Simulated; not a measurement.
# I20Nb4, a composed functional: a self-consistent calculation at fixed positions

Program: an electronic-structure code (development build), plane waves with its own PAW datasets. The cell is a crystal's, with a point defect. It was generated, and needn't be a real material.

## Input

Lengths are in Å, energies in eV and positions fractional. Keys for the starting density, mixing and convergence are left out.

```yaml
crystal:
  lattice:
    - [7.514935, -0.177112, -0.017934]
    - [0.915485, 8.41299, 5.773162]
    - [0.533073, -11.207918, 6.375769]
  atoms:
    - { symbol: I, position: [0.890026, 0.507113, 0.375884] }
    - { symbol: I, position: [0.399951, 0.004198, 0.865959] }
    - { symbol: I, position: [0.634233, 0.999063, 0.139262] }
    - { symbol: I, position: [0.100783, 0.500153, 0.65972] }
    - { symbol: I, position: [0.493003, 0.67944, 0.222124] }
    - { symbol: I, position: [0.03367, 0.168359, 0.728514] }
    - { symbol: I, position: [0.977921, 0.813302, 0.258203] }
    - { symbol: I, position: [0.501526, 0.302836, 0.752269] }
    - { symbol: I, position: [0.730301, 0.278458, 0.029838] }
    - { symbol: I, position: [0.201178, 0.812291, 0.552243] }
    - { symbol: I, position: [0.761155, 0.220293, 0.465391] }
    - { symbol: I, position: [0.297699, 0.731912, 0.961516] }
    - { symbol: Nb, position: [0.572717, 0.644814, 0.422152] }
    - { symbol: I, position: [0.051112, 0.168466, 0.915641] }
    - { symbol: Nb, position: [0.931671, 0.827722, 0.05571] }
    - { symbol: Nb, position: [0.430137, 0.367527, 0.561669] }
    - { symbol: I, position: [0.076607, 0.107165, 0.162417] }
    - { symbol: I, position: [0.594123, 0.601798, 0.653] }
    - { symbol: I, position: [0.401841, 0.408268, 0.3424] }
    - { symbol: Nb, position: [0.93913, 0.910027, 0.86373] }
    - { symbol: I, position: [0.227161, 0.401108, 0.03926] }
    - { symbol: I, position: [0.695282, 0.868404, 0.57609] }
    - { symbol: I, position: [0.294779, 0.107347, 0.461927] }
    - { symbol: I, position: [0.837683, 0.599155, 0.931181] }
kpoints:
  mp_grid: { grid: [3, 2, 2], shift: [0.5, 0.0, 0.0] }
magnetization:
  spin_polarized: false
scf:
  occupations: { method: fermi_dirac }
  lower_state_search: "off"
hamiltonian:
  pseudopotentials: { kind: paw }
  xc: { exchange: r2scan, correlation: pbe }
basis:
  ecutwfc: 500
```

## Result

- Free energy: -168802.6322 eV per cell, -7033.4430 eV per atom (its zero depends on the PAW datasets)
- Energy extrapolated to zero smearing: -168802.4426 eV per cell
- Valence electrons: 392
- k-points at the start of the run: 8
- Spin: not polarised

Electrons near each atom are the smooth valence density's integral over a sphere (radii in Å: I 1.40, Nb 1.40). The spheres may overlap, only waves up to 11 Å⁻¹ are summed, and the values aren't ionic charges.

| Atom | Electrons |
|---|---|
| I 1 | 15.12 |
| I 2 | 15.08 |
| I 3 | 15.12 |
| I 4 | 15.12 |
| I 5 | 15.03 |
| I 6 | 15.19 |
| I 7 | 15.10 |
| I 8 | 15.07 |
| I 9 | 15.09 |
| I 10 | 15.07 |
| I 11 | 15.11 |
| I 12 | 15.07 |
| Nb 13 | 11.13 |
| I 14 | 15.31 |
| Nb 15 | 11.36 |
| Nb 16 | 11.08 |
| I 17 | 15.09 |
| I 18 | 15.17 |
| I 19 | 15.15 |
| Nb 20 | 11.02 |
| I 21 | 15.14 |
| I 22 | 15.16 |
| I 23 | 15.10 |
| I 24 | 15.24 |

Long-wave Fourier components of the smooth valence density, as its integral over the cell times exp(-iG·r), in electrons:

| h k l | d, Å | Re | Im |
|---|---|---|---|
| 0 0 1 | 11.586 | 3.42 | 8.96 |
| 0 1 -1 | 9.502 | 12.6 | -2.87 |
| 0 1 0 | 9.192 | -1.81 | -3.88 |
| 1 0 0 | 7.462 | 4.25 | -3.10 |
| 1 0 1 | 6.580 | 52.3 | -0.53 |
| 0 1 -2 | 6.297 | -9.54 | 5.15 |
| 1 1 0 | 6.117 | 14.8 | -6.02 |
| 0 1 1 | 6.031 | 47.2 | -0.08 |
| 1 0 -1 | 6.005 | 23.5 | -5.49 |
| 1 1 -1 | 5.946 | -8.65 | 11.4 |
| 1 -1 1 | 5.794 | -2.10 | 7.85 |
| 0 0 2 | 5.793 | 37.4 | -3.73 |
| 1 -1 0 | 5.516 | 41.7 | -1.59 |
| 0 2 -1 | 5.105 | -8.45 | -3.14 |

This state isn't known to be the ground state.
